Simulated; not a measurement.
# Sn2ZnNa6, r2SCAN: a self-consistent calculation at fixed positions

Program: an electronic-structure code (development build), plane waves with its own PAW datasets. The cell is a known structure type with other elements put in, at an estimated volume, with no exact symmetry. It was generated, and needn't be a real material.

## Input

Lengths are in Å, energies in eV and positions fractional. Keys for the starting density, mixing and convergence are left out.

```yaml
crystal:
  lattice:
    - [-0.0141662, 5.42167172, -0.02673269]
    - [5.04344564, -2.72387599, 0.00039943]
    - [1.3309929, 0.04166587, -9.30203104]
  atoms:
    - { symbol: Sn, position: [0.113121, 0.307257, 0.750035] }
    - { symbol: Sn, position: [0.786573, 0.688697, 0.262414] }
    - { symbol: Zn, position: [0.023608, 0.024604, 0.983893] }
    - { symbol: Na, position: [0.413109, 0.914574, 0.746727] }
    - { symbol: Na, position: [0.544348, 0.110642, 0.233185] }
    - { symbol: Na, position: [0.276719, 0.58988, 0.058997] }
    - { symbol: Na, position: [0.68752, 0.439429, 0.926078] }
    - { symbol: Na, position: [0.193167, 0.391406, 0.362681] }
    - { symbol: Na, position: [0.843256, 0.689589, 0.625896] }
kpoints:
  mp_grid: { grid: [4, 4, 2], shift: [0.0, 0.5, 0.5] }
magnetization:
  spin_polarized: false
scf:
  occupations: { method: fermi_dirac }
  lower_state_search: "off"
hamiltonian:
  pseudopotentials: { kind: paw }
  xc: r2scan
basis:
  ecutwfc: 500
```

## Result

- Free energy: -24335.8103 eV per cell, -2703.9789 eV per atom (its zero depends on the PAW datasets)
- Energy extrapolated to zero smearing: -24335.7944 eV per cell
- Valence electrons: 94
- k-points at the start of the run: 16
- Spin: not polarised

Electrons near each atom are the smooth valence density's integral over a sphere (radii in Å: Sn 1.40, Zn 1.40, Na 1.40). The spheres may overlap, only waves up to 11 Å⁻¹ are summed, and the values aren't ionic charges.

| Atom | Electrons |
|---|---|
| Sn 1 | 12.33 |
| Sn 2 | 12.23 |
| Zn 3 | 11.17 |
| Na 4 | 8.26 |
| Na 5 | 8.28 |
| Na 6 | 8.29 |
| Na 7 | 8.30 |
| Na 8 | 8.25 |
| Na 9 | 8.21 |

Long-wave Fourier components of the smooth valence density, as its integral over the cell times exp(-iG·r), in electrons:

| h k l | d, Å | Re | Im |
|---|---|---|---|
| 0 0 1 | 9.298 | 15.2 | 1.51 |
| 0 1 0 | 4.984 | -8.16 | 0.87 |
| 1 -1 0 | 4.776 | 12.5 | 1.31 |
| 1 0 0 | 4.750 | 9.88 | -1.07 |
| 0 1 1 | 4.683 | 10.3 | 0.11 |
| 0 0 2 | 4.649 | -18.3 | 2.72 |
| 1 0 1 | 4.369 | 8.44 | 5.05 |
| 1 -1 -1 | 4.356 | 4.91 | 2.03 |
| 0 1 -1 | 4.150 | -1.19 | -6.90 |
| 1 -1 1 | 4.147 | -1.76 | -2.60 |
| 1 0 -1 | 4.103 | -6.85 | -9.78 |
| 0 1 2 | 3.674 | 10.8 | -2.67 |
| 1 0 2 | 3.459 | 11.1 | -1.62 |
| 1 -1 -2 | 3.437 | 11.5 | -5.56 |

This state isn't known to be the ground state.
